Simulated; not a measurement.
# Bi8Ge6, PBE: a self-consistent calculation at fixed positions

Program: an electronic-structure code (development build), plane waves with its own PAW datasets. The cell is a known structure type with other elements put in, then strained and with its atoms displaced. It was generated, and needn't be a real material.

## Input

Lengths are in Å, energies in eV and positions fractional. Keys for the starting density, mixing and convergence are left out.

```yaml
crystal:
  lattice:
    - [-4.355283, 4.409216, 4.407846]
    - [4.338091, -4.354009, 4.335449]
    - [4.287243, 4.28597, -4.35264]
  atoms:
    - { symbol: Bi, position: [0.55832, 0.559539, 0.561441] }
    - { symbol: Bi, position: [0.445222, 0.508732, 0.010393] }
    - { symbol: Bi, position: [0.508151, 0.007444, 0.95551] }
    - { symbol: Bi, position: [0.003058, 0.458373, 0.509975] }
    - { symbol: Bi, position: [0.932655, 0.493981, 0.990949] }
    - { symbol: Bi, position: [0.050947, 0.042171, 0.045145] }
    - { symbol: Bi, position: [0.020184, 0.931568, 0.521176] }
    - { symbol: Bi, position: [0.50274, 0.004528, 0.443045] }
    - { symbol: Ge, position: [0.257182, 0.155562, 0.880643] }
    - { symbol: Ge, position: [0.894196, 0.274483, 0.137018] }
    - { symbol: Ge, position: [0.756368, 0.394985, 0.633141] }
    - { symbol: Ge, position: [0.632965, 0.767544, 0.400522] }
    - { symbol: Ge, position: [0.135634, 0.876777, 0.265864] }
    - { symbol: Ge, position: [0.380504, 0.629033, 0.758714] }
kpoints:
  mp_grid: { grid: [3, 3, 3], shift: [0.5, 0.5, 0.5] }
magnetization:
  spin_polarized: false
scf:
  occupations: { method: fermi_dirac }
  lower_state_search: "off"
hamiltonian:
  pseudopotentials: { kind: paw }
  xc: pbe
basis:
  ecutwfc: 420
```

## Result

- Free energy: -124912.9987 eV per cell, -8922.3570 eV per atom (its zero depends on the PAW datasets)
- Energy extrapolated to zero smearing: -124912.8536 eV per cell
- Valence electrons: 204
- k-points at the start of the run: 14
- Spin: not polarised

Electrons near each atom are the smooth valence density's integral over a sphere (radii in Å: Bi 1.40, Ge 1.40). The spheres may overlap, only waves up to 11 Å⁻¹ are summed, and the values aren't ionic charges.

| Atom | Electrons |
|---|---|
| Bi 1 | 13.41 |
| Bi 2 | 13.45 |
| Bi 3 | 13.21 |
| Bi 4 | 13.35 |
| Bi 5 | 13.45 |
| Bi 6 | 13.23 |
| Bi 7 | 13.40 |
| Bi 8 | 13.37 |
| Ge 9 | 14.04 |
| Ge 10 | 13.81 |
| Ge 11 | 14.00 |
| Ge 12 | 13.82 |
| Ge 13 | 13.83 |
| Ge 14 | 13.85 |

Long-wave Fourier components of the smooth valence density, as its integral over the cell times exp(-iG·r), in electrons:

| h k l | d, Å | Re | Im |
|---|---|---|---|
| 1 0 0 | 6.204 | 0.23 | -0.47 |
| 1 -1 0 | 6.171 | -0.90 | -2.78 |
| 1 0 -1 | 6.152 | 1.51 | -1.51 |
| 0 1 0 | 6.128 | -3.39 | 2.39 |
| 0 1 -1 | 6.126 | -0.76 | -3.05 |
| 0 0 1 | 6.075 | -0.93 | 3.67 |
| 1 1 -1 | 4.371 | 0.56 | -0.19 |
| 1 -1 1 | 4.347 | 1.54 | 7.70 |
| 1 -1 -1 | 4.312 | 1.31 | -1.54 |
| 2 0 -1 | 3.587 | 17.4 | 45.2 |
| 2 -1 0 | 3.584 | -17.5 | -45.8 |
| 2 -1 -1 | 3.564 | -13.3 | -41.9 |
| 1 1 0 | 3.559 | 11.2 | -42.0 |
| 1 -2 1 | 3.549 | -16.6 | 43.6 |

This state isn't known to be the ground state.
